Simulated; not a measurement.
# Se6Zr2, BLYP: a self-consistent calculation at fixed positions

Program: an electronic-structure code (development build), plane waves with its own PAW datasets. The cell is strained, with displaced atoms. It was generated, and needn't be a real material.

## Input

Lengths are in Å, energies in eV and positions fractional. Keys for the starting density, mixing and convergence are left out.

```yaml
crystal:
  lattice:
    - [5.40219, 0.015148, -0.033476]
    - [0.010556, 3.838099, -0.020358]
    - [-1.289663, -0.054046, 9.365044]
  atoms:
    - { symbol: Se, position: [0.882793, 0.726408, 0.174704] }
    - { symbol: Se, position: [0.094711, 0.27238, 0.830537] }
    - { symbol: Se, position: [0.44276, 0.761611, 0.176509] }
    - { symbol: Se, position: [0.515353, 0.222421, 0.816152] }
    - { symbol: Zr, position: [0.711475, 0.274664, 0.353603] }
    - { symbol: Zr, position: [0.263011, 0.706541, 0.674246] }
    - { symbol: Se, position: [0.766576, 0.78757, 0.548016] }
    - { symbol: Se, position: [0.256844, 0.245143, 0.460342] }
kpoints:
  mp_grid: { grid: [4, 5, 2], shift: [0.5, 0.5, 0.0] }
magnetization:
  spin_polarized: false
scf:
  occupations: { method: fermi_dirac, width: 0.0461 }
  lower_state_search: "off"
hamiltonian:
  pseudopotentials: { kind: paw }
  xc: blyp
basis:
  ecutwfc: 420
```

## Result

- Free energy: -41281.3903 eV per cell, -5160.1738 eV per atom (its zero depends on the PAW datasets)
- Energy extrapolated to zero smearing: -41281.3903 eV per cell
- Valence electrons: 120
- k-points at the start of the run: 20
- Spin: not polarised

Electrons near each atom are the smooth valence density's integral over a sphere (radii in Å: Se 1.40, Zr 1.40). The spheres may overlap, only waves up to 11 Å⁻¹ are summed, and the values aren't ionic charges.

| Atom | Electrons |
|---|---|
| Se 1 | 15.05 |
| Se 2 | 15.20 |
| Se 3 | 15.03 |
| Se 4 | 15.21 |
| Zr 5 | 10.01 |
| Zr 6 | 10.15 |
| Se 7 | 15.22 |
| Se 8 | 15.17 |

Long-wave Fourier components of the smooth valence density, as its integral over the cell times exp(-iG·r), in electrons:

| h k l | d, Å | Re | Im |
|---|---|---|---|
| 0 0 1 | 9.357 | -13.8 | 1.82 |
| 1 0 0 | 5.347 | -7.15 | -2.36 |
| 1 0 -1 | 4.957 | -16.9 | -3.51 |
| 0 0 2 | 4.678 | -16.3 | -0.27 |
| 1 0 1 | 4.381 | 15.2 | -0.47 |
| 0 1 0 | 3.838 | -0.43 | -0.40 |
| 1 0 -2 | 3.799 | -2.35 | 3.12 |
| 0 1 -1 | 3.564 | -26.3 | 0.64 |
| 0 1 1 | 3.538 | 22.5 | 2.88 |
| 1 0 2 | 3.296 | 13.9 | 1.37 |
| 1 1 0 | 3.124 | -23.6 | 4.85 |
| 0 0 3 | 3.119 | -46.7 | -2.40 |
| 1 -1 0 | 3.112 | 14.5 | 0.55 |
| 1 1 -1 | 3.048 | 15.9 | -3.23 |

This state isn't known to be the ground state.
